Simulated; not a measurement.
# Os2I4In, PBE: a self-consistent calculation at fixed positions

Program: an electronic-structure code (development build), plane waves with its own PAW datasets. The cell is a crystal's, with a point defect. It was generated, and needn't be a real material.

## Input

Lengths are in Å, energies in eV and positions fractional. Keys for the starting density, mixing and convergence are left out.

```yaml
crystal:
  lattice:
    - [7.695962, -0.00275, 0.0076]
    - [-0.001686, 4.73705, 0.009569]
    - [0.006646, 0.013647, 6.767488]
  atoms:
    - { symbol: Os, position: [0.246841, 0.240511, 0.164829] }
    - { symbol: Os, position: [0.772597, 0.724799, 0.862767] }
    - { symbol: I, position: [0.071312, 0.264771, 0.633283] }
    - { symbol: I, position: [0.453372, 0.219167, 0.639436] }
    - { symbol: I, position: [0.565021, 0.759547, 0.356752] }
    - { symbol: I, position: [0.957047, 0.737078, 0.359564] }
    - { symbol: In, position: [0.239824, 0.703763, 0.860662] }
kpoints:
  mp_grid: { grid: [3, 4, 3], shift: [0.5, 0.0, 0.5] }
magnetization:
  spin_polarized: false
scf:
  occupations: { method: fermi_dirac }
  lower_state_search: "off"
hamiltonian:
  pseudopotentials: { kind: paw }
  xc: pbe
basis:
  ecutwfc: 420
```

## Result

- Free energy: -58402.4679 eV per cell, -8343.2097 eV per atom (its zero depends on the PAW datasets)
- Energy extrapolated to zero smearing: -58402.1358 eV per cell
- Valence electrons: 113
- k-points at the start of the run: 19
- Spin: not polarised

Electrons near each atom are the smooth valence density's integral over a sphere (radii in Å: Os 1.40, I 1.40, In 1.40). The spheres may overlap, only waves up to 11 Å⁻¹ are summed, and the values aren't ionic charges.

| Atom | Electrons |
|---|---|
| Os 1 | 14.19 |
| Os 2 | 14.12 |
| I 3 | 15.02 |
| I 4 | 15.00 |
| I 5 | 14.97 |
| I 6 | 14.96 |
| In 7 | 11.28 |

Long-wave Fourier components of the smooth valence density, as its integral over the cell times exp(-iG·r), in electrons:

| h k l | d, Å | Re | Im |
|---|---|---|---|
| 1 0 0 | 7.696 | 2.92 | -12.7 |
| 0 0 1 | 6.767 | -14.8 | 6.57 |
| 1 0 1 | 5.087 | 3.10 | -3.74 |
| 1 0 -1 | 5.077 | -0.45 | -4.58 |
| 0 1 0 | 4.737 | -3.07 | 9.69 |
| 1 -1 0 | 4.035 | 25.4 | -3.00 |
| 1 1 0 | 4.033 | -36.2 | 3.06 |
| 0 1 1 | 3.888 | 9.27 | 4.76 |
| 0 1 -1 | 3.873 | -15.3 | 10.2 |
| 2 0 0 | 3.848 | 5.48 | -3.83 |
| 1 1 1 | 3.471 | 3.00 | 6.59 |
| 1 -1 -1 | 3.470 | -1.77 | 8.06 |
| 1 -1 1 | 3.462 | 0.39 | -8.90 |
| 1 1 -1 | 3.458 | 9.02 | -4.64 |

This state isn't known to be the ground state.
